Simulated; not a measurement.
# BMg2, PBE: a self-consistent calculation at fixed positions

Program: an electronic-structure code (development build), plane waves with its own PAW datasets. The cell is a known structure type with other elements put in, then strained and with its atoms displaced. It was generated, and needn't be a real material.

## Input

Lengths are in Å, energies in eV and positions fractional. Keys for the starting density, mixing and convergence are left out.

```yaml
crystal:
  lattice:
    - [-0.091014, 3.025741, 2.991132]
    - [2.892479, -0.012089, 2.912207]
    - [2.907873, 2.96221, -0.027483]
  atoms:
    - { symbol: B, position: [0.00136, 0.960185, 0.988643] }
    - { symbol: Mg, position: [0.268798, 0.213734, 0.311854] }
    - { symbol: Mg, position: [0.770744, 0.778492, 0.708509] }
kpoints:
  mp_grid: { grid: [5, 5, 5], shift: [0.0, 0.5, 0.0] }
magnetization:
  spin_polarized: false
scf:
  occupations: { method: fermi_dirac, width: 0.0165 }
  lower_state_search: "off"
hamiltonian:
  pseudopotentials: { kind: paw }
  xc: pbe
basis:
  ecutwfc: 420
```

## Result

- Free energy: -4002.0775 eV per cell, -1334.0258 eV per atom (its zero depends on the PAW datasets)
- Energy extrapolated to zero smearing: -4002.0768 eV per cell
- Valence electrons: 23
- k-points at the start of the run: 63
- Spin: not polarised

Electrons near each atom are the smooth valence density's integral over a sphere (radii in Å: B 1.15, Mg 1.40). The spheres may overlap, only waves up to 11 Å⁻¹ are summed, and the values aren't ionic charges.

| Atom | Electrons |
|---|---|
| B 1 | 2.49 |
| Mg 2 | 9.05 |
| Mg 3 | 9.05 |

Long-wave Fourier components of the smooth valence density, as its integral over the cell times exp(-iG·r), in electrons:

| h k l | d, Å | Re | Im |
|---|---|---|---|
| 1 0 0 | 3.520 | 1.90 | -0.02 |
| 0 0 1 | 3.422 | -3.10 | 0.44 |
| 0 1 0 | 3.397 | 4.69 | 0.52 |
| 1 1 1 | 3.378 | 3.30 | 0.28 |
| 1 0 1 | 2.999 | -11.8 | 2.62 |
| 1 1 0 | 2.964 | -12.4 | 1.71 |
| 0 1 1 | 2.944 | -12.6 | 1.00 |
| 1 -1 0 | 2.127 | 12.1 | -1.87 |
| 1 0 -1 | 2.127 | 11.7 | -0.73 |
| 2 1 1 | 2.126 | 11.8 | -3.21 |
| 0 1 -1 | 2.091 | 10.6 | 0.95 |
| 1 1 2 | 2.075 | 10.7 | -2.25 |
| 1 2 1 | 2.052 | 12.0 | -1.36 |
| 2 0 1 | 1.831 | 3.38 | -0.98 |

This state isn't known to be the ground state.
